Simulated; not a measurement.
# Ti2Pb2O6, PBE +U: a self-consistent calculation at fixed positions

Program: an electronic-structure code (development build), plane waves with its own PAW datasets. The cell matches entry 1525905 of the Crystallography Open Database, at 1.000 times its volume per atom.

## Input

Lengths are in Å, energies in eV and positions fractional. Keys for the starting density, mixing and convergence are left out.

```yaml
crystal:
  lattice:
    - [3.89993098, 0.0, 4.15060826]
    - [0.0, 3.89993098, 0.0]
    - [3.89993098, 0.0, -4.15060826]
  atoms:
    - { symbol: Ti, position: [0.01685, 0.0, 0.98315] }
    - { symbol: Ti, position: [0.51685, 0.0, 0.48315] }
    - { symbol: Pb, position: [0.0, 0.5, 0.5] }
    - { symbol: Pb, position: [0.5, 0.5, 0.0] }
    - { symbol: O, position: [0.3044, 0.0, 0.6956] }
    - { symbol: O, position: [0.8044, 0.0, 0.1956] }
    - { symbol: O, position: [0.30615, 0.0, 0.19385] }
    - { symbol: O, position: [0.80615, 0.0, 0.69385] }
    - { symbol: O, position: [0.05615, 0.5, 0.94385] }
    - { symbol: O, position: [0.55615, 0.5, 0.44385] }
kpoints:
  mp_grid: { grid: [3, 5, 3], shift: [0.5, 0.5, 0.5] }
magnetization:
  spin_polarized: false
scf:
  occupations: { method: fermi_dirac }
hamiltonian:
  pseudopotentials: { kind: paw }
  xc: pbe
  hubbard:
    projectors: all-electron-ortho-atomic
    sites: [{ species: Ti, l: d, u_eff: 5.56 }]
basis:
  ecutwfc: 420
```

## Result

- Free energy: -32215.4514 eV per cell, -3221.5451 eV per atom (its zero depends on the PAW datasets)
- Energy extrapolated to zero smearing: -32215.4514 eV per cell
- Valence electrons: 88
- k-points at the start of the run: 12
- Spin: not polarised

Electrons near each atom are the smooth valence density's integral over a sphere (radii in Å: Ti 1.40, Pb 1.40, O 0.95). The spheres may overlap, only waves up to 11 Å⁻¹ are summed, and the values aren't ionic charges.

| Atom | Electrons |
|---|---|
| Ti 1 | 11.93 |
| Ti 2 | 11.93 |
| Pb 3 | 11.84 |
| Pb 4 | 11.84 |
| O 5 | 5.73 |
| O 6 | 5.73 |
| O 7 | 5.74 |
| O 8 | 5.74 |
| O 9 | 5.74 |
| O 10 | 5.74 |

Eigenvalues of the Hubbard occupation matrices (for one spin):

- Ti 1 3d: 0.13 0.18 0.18 0.28 0.29
- Ti 2 3d: 0.13 0.18 0.18 0.28 0.29

Long-wave Fourier components of the smooth valence density, as its integral over the cell times exp(-iG·r), in electrons:

| h k l | d, Å | Re | Im |
|---|---|---|---|
| 1 0 -1 | 4.151 | 5.55 | -10.5 |
| 0 1 0 | 3.900 | 8.50 | 0.00 |
| 1 0 1 | 3.900 | 8.50 | 0.00 |
| 0 0 2 | 2.842 | 20.6 | -2.65 |
| 1 1 -1 | 2.842 | 20.6 | 2.65 |
| 1 -1 -1 | 2.842 | 20.6 | 2.65 |
| 2 0 0 | 2.842 | 20.6 | 2.65 |
| 1 1 1 | 2.758 | 18.3 | 0.00 |
| 1 -1 1 | 2.758 | 18.3 | 0.00 |
| 0 1 2 | 2.297 | -16.5 | -11.7 |
| 0 1 -2 | 2.297 | -16.5 | 11.7 |
| 2 1 0 | 2.297 | -16.5 | 11.7 |
| 2 -1 0 | 2.297 | -16.5 | 11.7 |
| 2 0 -2 | 2.075 | 21.5 | -23.1 |

This state isn't known to be the ground state.
